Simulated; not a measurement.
# Pr2Co2AlC, r2SCAN: a self-consistent calculation at fixed positions

Program: an electronic-structure code (development build), plane waves with its own PAW datasets. The cell is strained, with displaced atoms. It was generated, and needn't be a real material.

## Input

Lengths are in Å, energies in eV and positions fractional. Keys for the starting density, mixing and convergence are left out.

```yaml
crystal:
  lattice:
    - [-1.971625, 2.954046, 4.325974]
    - [4.206074, 0.122986, 0.037666]
    - [2.153772, 3.270319, -4.459623]
  atoms:
    - { symbol: Pr, position: [0.186089, 0.701188, 0.786245] }
    - { symbol: Pr, position: [0.830205, 0.322235, 0.199494] }
    - { symbol: Co, position: [0.283663, 0.007394, 0.291031] }
    - { symbol: Co, position: [0.71133, 0.012709, 0.707494] }
    - { symbol: Al, position: [0.500877, 0.510983, 0.506513] }
    - { symbol: C, position: [0.005799, 0.003235, 0.009819] }
kpoints:
  mp_grid: { grid: [4, 5, 4], shift: [0.5, 0.0, 0.0] }
magnetization:
  spin_polarized: false
scf:
  occupations: { method: gaussian, width: 0.2172 }
  lower_state_search: standard
hamiltonian:
  pseudopotentials: { kind: paw }
  xc: r2scan
basis:
  ecutwfc: 500
```

## Result

- Free energy: -24951.3818 eV per cell, -4158.5636 eV per atom (its zero depends on the PAW datasets)
- Energy extrapolated to zero smearing: -24951.0927 eV per cell
- Valence electrons: 67
- k-points at the start of the run: 40
- Spin: not polarised

Electrons near each atom are the smooth valence density's integral over a sphere (radii in Å: Pr 1.40, Co 1.39, Al 1.40, C 1.06). The spheres may overlap, only waves up to 11 Å⁻¹ are summed, and the values aren't ionic charges.

| Atom | Electrons |
|---|---|
| Pr 1 | 10.37 |
| Pr 2 | 10.39 |
| Co 3 | 17.23 |
| Co 4 | 17.04 |
| Al 5 | 2.24 |
| C 6 | 3.93 |

Long-wave Fourier components of the smooth valence density, as its integral over the cell times exp(-iG·r), in electrons:

| h k l | d, Å | Re | Im |
|---|---|---|---|
| 0 0 1 | 5.187 | -1.33 | 0.07 |
| 1 0 0 | 4.975 | 2.82 | -0.64 |
| 1 0 -1 | 4.408 | 21.6 | 1.71 |
| 0 1 0 | 3.821 | 24.4 | -1.35 |
| 1 -1 -1 | 3.763 | 24.8 | 2.20 |
| 0 1 1 | 3.579 | -16.8 | 0.45 |
| 1 -1 0 | 3.388 | -16.0 | -0.80 |
| 1 0 1 | 3.106 | -8.14 | -0.82 |
| 1 -1 -2 | 2.790 | 3.91 | -0.72 |
| 1 1 0 | 2.767 | 4.06 | -0.74 |
| 0 1 -1 | 2.740 | 3.51 | -0.39 |
| 1 0 -2 | 2.703 | -13.1 | 1.23 |
| 2 -1 -1 | 2.635 | 3.78 | -0.84 |
| 2 0 -1 | 2.612 | -10.8 | 1.07 |

This state isn't known to be the ground state.
